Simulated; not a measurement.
# Co2Sb2S2, r2SCAN +U: a self-consistent calculation at fixed positions

Program: an electronic-structure code (development build), plane waves with its own PAW datasets. The cell is a slab in vacuum. It was generated, and needn't be a real material.

## Input

Lengths are in Å, energies in eV and positions fractional. Keys for the starting density, mixing and convergence are left out.

```yaml
crystal:
  lattice:
    - [5.00867, 0.0, 0.0]
    - [0.009745, -3.719241, 0.0]
    - [0.0, 0.0, 21.73246482]
  atoms:
    - { symbol: Co, position: [0.269436, 0.021251, 0.56490727], spin: 3.0 }
    - { symbol: Co, position: [0.721809, 0.490776, 0.42574152], spin: 3.0 }
    - { symbol: Sb, position: [0.04696, 0.013769, 0.39111993] }
    - { symbol: Sb, position: [0.953431, 0.487603, 0.53124266] }
    - { symbol: S, position: [0.466183, 0.01831, 0.46632099] }
    - { symbol: S, position: [0.533618, 0.50015, 0.60888008] }
kpoints:
  mp_grid: { grid: [4, 5, 1], shift: [0.0, 0.0, 0.0] }
magnetization:
  spin_polarized: true
scf:
  occupations: { method: fermi_dirac, width: 0.0333 }
hamiltonian:
  pseudopotentials: { kind: paw }
  xc: r2scan
  hubbard:
    projectors: all-electron-ortho-atomic
    sites: [{ species: Co, l: d, u_eff: 4.49 }]
efield:
  axis: 3
  dipole_correction: true
basis:
  ecutwfc: 500
```

## Result

- Free energy: -25069.0923 eV per cell, -4178.1821 eV per atom (its zero depends on the PAW datasets)
- Energy extrapolated to zero smearing: -25069.0899 eV per cell
- Valence electrons: 76
- k-points at the start of the run: 11
- Spin: collinear
- Total spin moment of the cell: about 4.0 μB

Electrons near each atom are the smooth valence density's integral over a sphere (radii in Å: Co 1.39, Sb 1.40, S 1.32). The spheres may overlap, only waves up to 11 Å⁻¹ are summed, and the values aren't ionic charges. The spin moments are the program's own, from other spheres that don't overlap.

| Atom | Electrons | Spin moment, μB |
|---|---|---|
| Co 1 | 16.47 | 2.09 |
| Co 2 | 16.52 | 2.01 |
| Sb 3 | 13.05 | -0.05 |
| Sb 4 | 13.12 | -0.09 |
| S 5 | 5.37 | -0.01 |
| S 6 | 5.19 | 0.03 |

Long-wave Fourier components of the smooth valence density, as its integral over the cell times exp(-iG·r), in electrons:

| h k l | d, Å | Re | Im |
|---|---|---|---|
| 0 0 1 | 21.733 | -66.9 | -4.84 |
| 0 0 2 | 10.866 | 43.4 | 6.53 |
| 0 0 3 | 7.244 | -14.8 | -3.65 |
| 0 0 4 | 5.433 | -9.14 | -2.82 |
| 1 0 0 | 5.009 | 9.78 | -0.12 |
| 1 0 1 | 4.881 | 0.32 | -6.48 |
| 1 0 -1 | 4.881 | -17.2 | 6.37 |
| 1 0 2 | 4.549 | -11.2 | 8.70 |
| 1 0 -2 | 4.549 | 21.4 | -7.84 |
| 0 0 5 | 4.346 | 22.9 | 10.3 |
| 1 0 3 | 4.120 | 19.8 | -4.48 |
| 1 0 -3 | 4.120 | -22.9 | 3.17 |
| 0 1 0 | 3.719 | -0.15 | -4.73 |
| 1 0 4 | 3.683 | -23.0 | -4.39 |

This state isn't known to be the ground state.
